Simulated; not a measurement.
# Co2La2Se2O2, PBEsol with spin-orbit coupling: a self-consistent calculation at fixed positions

Program: an electronic-structure code (development build), plane waves with its own PAW datasets. The cell is a known structure type with other elements put in, at an estimated volume. It was generated, and needn't be a real material.

## Input

Lengths are in Å, energies in eV and positions fractional. Keys for the starting density, mixing and convergence are left out.

```yaml
crystal:
  lattice:
    - [4.020759, 0.0, 0.0]
    - [0.0, 4.020759, 0.0]
    - [0.0, 0.0, 8.697217]
  atoms:
    - { symbol: Co, position: [0.25, 0.75, 0.5], spin: 3, spin_axis: [1.0, 0.0, 0.0] }
    - { symbol: Co, position: [0.75, 0.25, 0.5], spin: 3, spin_axis: [1.0, 0.0, 0.0] }
    - { symbol: La, position: [0.25, 0.25, 0.1398] }
    - { symbol: La, position: [0.75, 0.75, 0.8602] }
    - { symbol: Se, position: [0.25, 0.25, 0.6698] }
    - { symbol: Se, position: [0.75, 0.75, 0.3302] }
    - { symbol: O, position: [0.25, 0.75, 0.0] }
    - { symbol: O, position: [0.75, 0.25, 0.0] }
kpoints:
  mp_grid: { grid: [5, 5, 2], shift: [0.0, 0.0, 0.0] }
magnetization:
  noncollinear: true
  spin_orbit: true
scf:
  occupations: { method: fermi_dirac, width: 0.0425 }
hamiltonian:
  pseudopotentials: { kind: paw_fr }
  xc: pbesol
basis:
  ecutwfc: 420
```

## Result

- Free energy: -34499.9567 eV per cell, -4312.4946 eV per atom (its zero depends on the PAW datasets)
- Energy extrapolated to zero smearing: -34499.9433 eV per cell
- Valence electrons: 100
- k-points at the start of the run: 18
- Spin: spinor wavefunctions
- Total spin moment of the cell: about (4.0, 0.0, 0.0) μB

Electrons near each atom are the smooth valence density's integral over a sphere (radii in Å: Co 1.39, La 1.40, Se 1.40, O 0.95). The spheres may overlap, only waves up to 11 Å⁻¹ are summed, and the values aren't ionic charges. The spin moments are the program's own, under a smooth weight round each atom that overlaps its neighbours', so an atom can show some of a neighbour's spin and they needn't add up to the total.

| Atom | Electrons | Spin moment (x, y, z), μB |
|---|---|---|
| Co 1 | 16.44 | 1.71, 0.00, 0.00 |
| Co 2 | 16.44 | 1.71, 0.00, 0.00 |
| La 3 | 8.35 | 0.01, 0.00, 0.00 |
| La 4 | 8.35 | 0.01, 0.00, 0.00 |
| Se 5 | 15.17 | 0.13, 0.00, 0.00 |
| Se 6 | 15.17 | 0.13, 0.00, 0.00 |
| O 7 | 5.71 | 0.01, 0.00, 0.00 |
| O 8 | 5.71 | 0.01, 0.00, 0.00 |

Long-wave Fourier components of the smooth valence density, as its integral over the cell times exp(-iG·r), in electrons:

| h k l | d, Å | Re | Im |
|---|---|---|---|
| 0 0 1 | 8.697 | -23.4 | 0.00 |
| 0 0 2 | 4.349 | 23.4 | 0.00 |
| 0 1 1 | 3.650 | 13.0 | 0.00 |
| 0 1 -1 | 3.650 | -13.0 | 0.00 |
| 1 0 1 | 3.650 | 13.0 | 0.00 |
| 1 0 -1 | 3.650 | -13.0 | 0.00 |
| 0 1 2 | 2.952 | -25.9 | 0.00 |
| 0 1 -2 | 2.952 | 25.9 | 0.00 |
| 1 0 2 | 2.952 | -25.9 | 0.00 |
| 1 0 -2 | 2.952 | 25.9 | 0.00 |
| 0 0 3 | 2.899 | -1.26 | 0.00 |
| 1 1 0 | 2.843 | 4.83 | 0.00 |
| 1 -1 0 | 2.843 | -4.83 | 0.00 |
| 1 1 1 | 2.702 | -9.82 | 0.00 |

This state isn't known to be the ground state.
